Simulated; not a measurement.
# Rh3BEr, PBE: a self-consistent calculation at fixed positions

Program: an electronic-structure code (development build), plane waves with its own PAW datasets. The cell is a known structure type with other elements put in, then strained and with its atoms displaced. It was generated, and needn't be a real material.

## Input

Lengths are in Å, energies in eV and positions fractional. Keys for the starting density, mixing and convergence are left out.

```yaml
crystal:
  lattice:
    - [4.049436, 0.034907, -0.026458]
    - [0.034907, 4.177158, -0.003199]
    - [-0.026458, -0.003199, 4.096767]
  atoms:
    - { symbol: Rh, position: [0.999465, 0.517354, 0.505612] }
    - { symbol: Rh, position: [0.509348, 0.008389, 0.502313] }
    - { symbol: Rh, position: [0.51896, 0.498774, 0.009667] }
    - { symbol: B, position: [0.501735, 0.484459, 0.493714] }
    - { symbol: Er, position: [0.983148, 0.996527, 0.988602] }
kpoints:
  mp_grid: { grid: [5, 4, 5], shift: [0.0, 0.0, 0.0] }
magnetization:
  spin_polarized: false
scf:
  occupations: { method: fermi_dirac }
  lower_state_search: "off"
hamiltonian:
  pseudopotentials: { kind: paw }
  xc: pbe
basis:
  ecutwfc: 420
```

## Result

- Free energy: -31453.3168 eV per cell, -6290.6634 eV per atom (its zero depends on the PAW datasets)
- Energy extrapolated to zero smearing: -31452.9559 eV per cell
- Valence electrons: 76
- k-points at the start of the run: 51
- Spin: not polarised

Electrons near each atom are the smooth valence density's integral over a sphere (radii in Å: Rh 1.40, B 1.15, Er 1.40). The spheres may overlap, only waves up to 11 Å⁻¹ are summed, and the values aren't ionic charges.

| Atom | Electrons |
|---|---|
| Rh 1 | 16.62 |
| Rh 2 | 16.56 |
| Rh 3 | 16.60 |
| B 4 | 3.68 |
| Er 5 | 20.22 |

Long-wave Fourier components of the smooth valence density, as its integral over the cell times exp(-iG·r), in electrons:

| h k l | d, Å | Re | Im |
|---|---|---|---|
| 0 1 0 | 4.177 | 2.15 | 0.81 |
| 0 0 1 | 4.096 | 2.05 | 1.00 |
| 1 0 0 | 4.049 | 2.14 | 4.21 |
| 1 1 0 | 2.932 | 5.04 | 3.08 |
| 0 1 -1 | 2.927 | 5.07 | -1.72 |
| 0 1 1 | 2.923 | 4.94 | 1.31 |
| 1 0 -1 | 2.898 | 5.08 | 0.15 |
| 1 -1 0 | 2.883 | 4.97 | -1.38 |
| 1 0 1 | 2.861 | 4.96 | 3.96 |
| 1 1 -1 | 2.396 | 36.8 | -1.22 |
| 1 1 1 | 2.373 | 36.0 | -1.44 |
| 1 -1 -1 | 2.367 | 36.3 | 1.07 |
| 1 -1 1 | 2.348 | 35.7 | 0.84 |
| 0 2 0 | 2.088 | 32.3 | -1.58 |

This state isn't known to be the ground state.
